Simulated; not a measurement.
# Cu4Si2Zr3, r2SCAN: a self-consistent calculation at fixed positions

Program: an electronic-structure code (development build), plane waves with its own PAW datasets. The cell is strained, with displaced atoms. It was generated, and needn't be a real material.

## Input

Lengths are in Å, energies in eV and positions fractional. Keys for the starting density, mixing and convergence are left out.

```yaml
crystal:
  lattice:
    - [3.322519, 5.625883, 0.001032]
    - [-3.379334, 5.658685, 0.105169]
    - [-0.065045, 0.038298, 3.990239]
  atoms:
    - { symbol: Cu, position: [0.990392, 0.003124, 0.482353] }
    - { symbol: Cu, position: [0.261439, 0.740428, 0.030094] }
    - { symbol: Cu, position: [0.749593, 0.983629, 0.967021] }
    - { symbol: Cu, position: [0.983853, 0.251125, 0.028426] }
    - { symbol: Si, position: [0.315003, 0.355934, 0.017253] }
    - { symbol: Si, position: [0.692453, 0.686337, 0.956267] }
    - { symbol: Zr, position: [0.539814, 0.456363, 0.528956] }
    - { symbol: Zr, position: [0.384142, 0.999078, 0.493377] }
    - { symbol: Zr, position: [0.9985, 0.594394, 0.484185] }
kpoints:
  mp_grid: { grid: [3, 3, 5], shift: [0.0, 0.0, 0.5] }
magnetization:
  spin_polarized: false
scf:
  occupations: { method: fermi_dirac, width: 0.0269 }
  lower_state_search: "off"
hamiltonian:
  pseudopotentials: { kind: paw }
  xc: r2scan
basis:
  ecutwfc: 500
```

## Result

- Free energy: -40391.4847 eV per cell, -4487.9427 eV per atom (its zero depends on the PAW datasets)
- Energy extrapolated to zero smearing: -40391.4790 eV per cell
- Valence electrons: 120
- k-points at the start of the run: 23
- Spin: not polarised

Electrons near each atom are the smooth valence density's integral over a sphere (radii in Å: Cu 1.40, Si 1.40, Zr 1.40). The spheres may overlap, only waves up to 11 Å⁻¹ are summed, and the values aren't ionic charges.

| Atom | Electrons |
|---|---|
| Cu 1 | 18.72 |
| Cu 2 | 18.72 |
| Cu 3 | 18.70 |
| Cu 4 | 18.55 |
| Si 5 | 3.59 |
| Si 6 | 3.73 |
| Zr 7 | 9.94 |
| Zr 8 | 9.92 |
| Zr 9 | 10.06 |

Long-wave Fourier components of the smooth valence density, as its integral over the cell times exp(-iG·r), in electrons:

| h k l | d, Å | Re | Im |
|---|---|---|---|
| 0 1 0 | 5.784 | 23.3 | 4.67 |
| 1 0 0 | 5.736 | 24.7 | -1.00 |
| 1 1 0 | 5.641 | 25.9 | 0.13 |
| 0 0 1 | 3.988 | 12.4 | -3.75 |
| 1 -1 0 | 3.349 | -1.82 | 22.6 |
| 0 1 1 | 3.342 | 2.35 | 0.62 |
| 1 0 -1 | 3.302 | 8.87 | 9.16 |
| 1 2 0 | 3.293 | -9.65 | 15.9 |
| 1 1 1 | 3.286 | -3.36 | -3.37 |
| 2 1 0 | 3.266 | -6.68 | -19.3 |
| 1 0 1 | 3.248 | -4.38 | -2.58 |
| 1 1 -1 | 3.228 | 7.05 | 3.39 |
| 0 1 -1 | 3.228 | 2.36 | -0.72 |
| 0 2 0 | 2.892 | 11.3 | -1.10 |

This state isn't known to be the ground state.
